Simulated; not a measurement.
# Co2N4C2, PBE with spin-orbit coupling: a self-consistent calculation at fixed positions

Program: an electronic-structure code (development build), plane waves with its own PAW datasets. The cell is strained, with displaced atoms. It was generated, and needn't be a real material.

## Input

Lengths are in Å, energies in eV and positions fractional. Keys for the starting density, mixing and convergence are left out.

```yaml
crystal:
  lattice:
    - [1.612327, 2.784332, -0.033729]
    - [-1.54978, 2.74822, -0.024284]
    - [-0.027602, -0.09789, 9.455433]
  atoms:
    - { symbol: Co, position: [0.999573, 0.004659, 0.50105], spin: 3, spin_axis: [-0.00292, -0.01035, 0.99994] }
    - { symbol: Co, position: [0.0062, 0.001804, 0.999017], spin: -3, spin_axis: [-0.00292, -0.01035, 0.99994] }
    - { symbol: "N", position: [0.67398, 0.66101, 0.378325] }
    - { symbol: "N", position: [0.338194, 0.33507, 0.882621] }
    - { symbol: "N", position: [0.665596, 0.66986, 0.119261] }
    - { symbol: "N", position: [0.343449, 0.329259, 0.620125] }
    - { symbol: C, position: [0.671564, 0.663149, 0.248723] }
    - { symbol: C, position: [0.334571, 0.34224, 0.748655] }
kpoints:
  mp_grid: { grid: [6, 7, 2], shift: [0.5, 0.5, 0.0] }
magnetization:
  noncollinear: true
  spin_orbit: true
scf:
  occupations: { method: cold, width: 0.0468 }
hamiltonian:
  pseudopotentials: { kind: paw_fr }
  xc: pbe
basis:
  ecutwfc: 420
```

## Result

- Free energy: -12287.9443 eV per cell, -1535.9930 eV per atom (its zero depends on the PAW datasets)
- Energy extrapolated to zero smearing: -12287.9450 eV per cell
- Valence electrons: 62
- k-points at the start of the run: 84
- Spin: spinor wavefunctions
- Total spin moment of the cell: about (0.0, 0.1, 0.0) μB

Electrons near each atom are the smooth valence density's integral over a sphere (radii in Å: Co 1.39, N 1.02, C 1.06). The spheres may overlap, only waves up to 11 Å⁻¹ are summed, and the values aren't ionic charges. The spin moments are the program's own, under a smooth weight round each atom that overlaps its neighbours', so an atom can show some of a neighbour's spin and they needn't add up to the total.

| Atom | Electrons | Spin moment (x, y, z), μB |
|---|---|---|
| Co 1 | 16.47 | -0.51, 1.80, 1.12 |
| Co 2 | 16.51 | 0.49, -1.75, -1.15 |
| N 3 | 5.36 | -0.04, 0.12, 0.08 |
| N 4 | 5.29 | 0.04, -0.12, -0.08 |
| N 5 | 5.37 | 0.03, -0.12, -0.08 |
| N 6 | 5.39 | -0.04, 0.12, 0.08 |
| C 7 | 5.25 | 0.00, 0.00, 0.00 |
| C 8 | 5.14 | 0.00, 0.00, 0.00 |

Long-wave Fourier components of the smooth valence density, as the integral over the cell of the density times exp(-iG·r), in electrons:

| h k l | d, Å | Re | Im |
|---|---|---|---|
| 0 0 1 | 9.454 | 0.11 | 0.13 |
| 0 0 2 | 4.727 | 24.6 | -0.10 |
| 0 0 3 | 3.151 | 0.27 | 0.63 |
| 1 0 0 | 2.772 | 15.5 | -0.17 |
| 1 1 0 | 2.765 | 15.9 | -0.71 |
| 0 1 0 | 2.718 | 15.4 | -0.48 |
| 1 0 -1 | 2.671 | -10.6 | -0.43 |
| 1 1 -1 | 2.669 | 10.6 | -0.79 |
| 1 0 1 | 2.649 | 10.3 | -0.68 |
| 1 1 1 | 2.639 | -10.5 | 0.18 |
| 0 1 -1 | 2.616 | -10.2 | 0.16 |
| 0 1 1 | 2.609 | 10.2 | 0.53 |
| 1 1 -2 | 2.409 | 23.2 | -0.83 |
| 1 0 -2 | 2.407 | 23.2 | -0.76 |

This state isn't known to be the ground state.
